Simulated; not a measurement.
# KTe2, r2SCAN: a self-consistent calculation at fixed positions

Program: an electronic-structure code (development build), plane waves with its own PAW datasets. The cell is a crystal's, with a point defect. It was generated, and needn't be a real material.

## Input

Lengths are in Å, energies in eV and positions fractional. Keys for the starting density, mixing and convergence are left out.

```yaml
crystal:
  lattice:
    - [4.529058, 0.101009, -0.046843]
    - [-2.177053, 3.907412, -0.006132]
    - [-0.141182, -2.698975, 8.275084]
  atoms:
    - { symbol: K, position: [0.450121, 0.947205, 0.491587] }
    - { symbol: Te, position: [0.264437, 0.531606, 0.785857] }
    - { symbol: Te, position: [0.750766, 0.495138, 0.224194] }
kpoints:
  mp_grid: { grid: [5, 5, 2], shift: [0.0, 0.0, 0.5] }
magnetization:
  spin_polarized: false
scf:
  occupations: { method: fermi_dirac }
  lower_state_search: "off"
hamiltonian:
  pseudopotentials: { kind: paw }
  xc: r2scan
basis:
  ecutwfc: 500
```

## Result

- Free energy: -15531.0526 eV per cell, -5177.0175 eV per atom (its zero depends on the PAW datasets)
- Energy extrapolated to zero smearing: -15530.9177 eV per cell
- Valence electrons: 41
- k-points at the start of the run: 25
- Spin: not polarised

Electrons near each atom are the smooth valence density's integral over a sphere (radii in Å: K 1.40, Te 1.40). The spheres may overlap, only waves up to 11 Å⁻¹ are summed, and the values aren't ionic charges.

| Atom | Electrons |
|---|---|
| K 1 | 7.85 |
| Te 2 | 13.85 |
| Te 3 | 13.89 |

Long-wave Fourier components of the smooth valence density, as its integral over the cell times exp(-iG·r), in electrons:

| h k l | d, Å | Re | Im |
|---|---|---|---|
| 0 0 1 | 8.254 | -2.33 | -0.62 |
| 0 0 2 | 4.127 | -15.3 | 2.03 |
| 1 0 0 | 3.938 | -6.78 | -1.85 |
| 0 1 -1 | 3.914 | -7.65 | -1.62 |
| 1 0 -1 | 3.838 | -16.3 | 1.92 |
| 1 -1 0 | 3.815 | -7.60 | 0.04 |
| 0 1 0 | 3.752 | -16.3 | 3.79 |
| 1 -1 1 | 3.670 | -15.8 | 0.10 |
| 0 1 -2 | 3.354 | 25.0 | 0.82 |
| 1 0 1 | 3.325 | 24.8 | 0.39 |
| 1 -1 -1 | 3.287 | 24.8 | 0.93 |
| 1 0 -2 | 3.152 | -11.6 | -1.19 |
| 0 1 1 | 3.069 | -10.4 | -1.27 |
| 1 -1 2 | 3.027 | -10.8 | -0.28 |

This state isn't known to be the ground state.
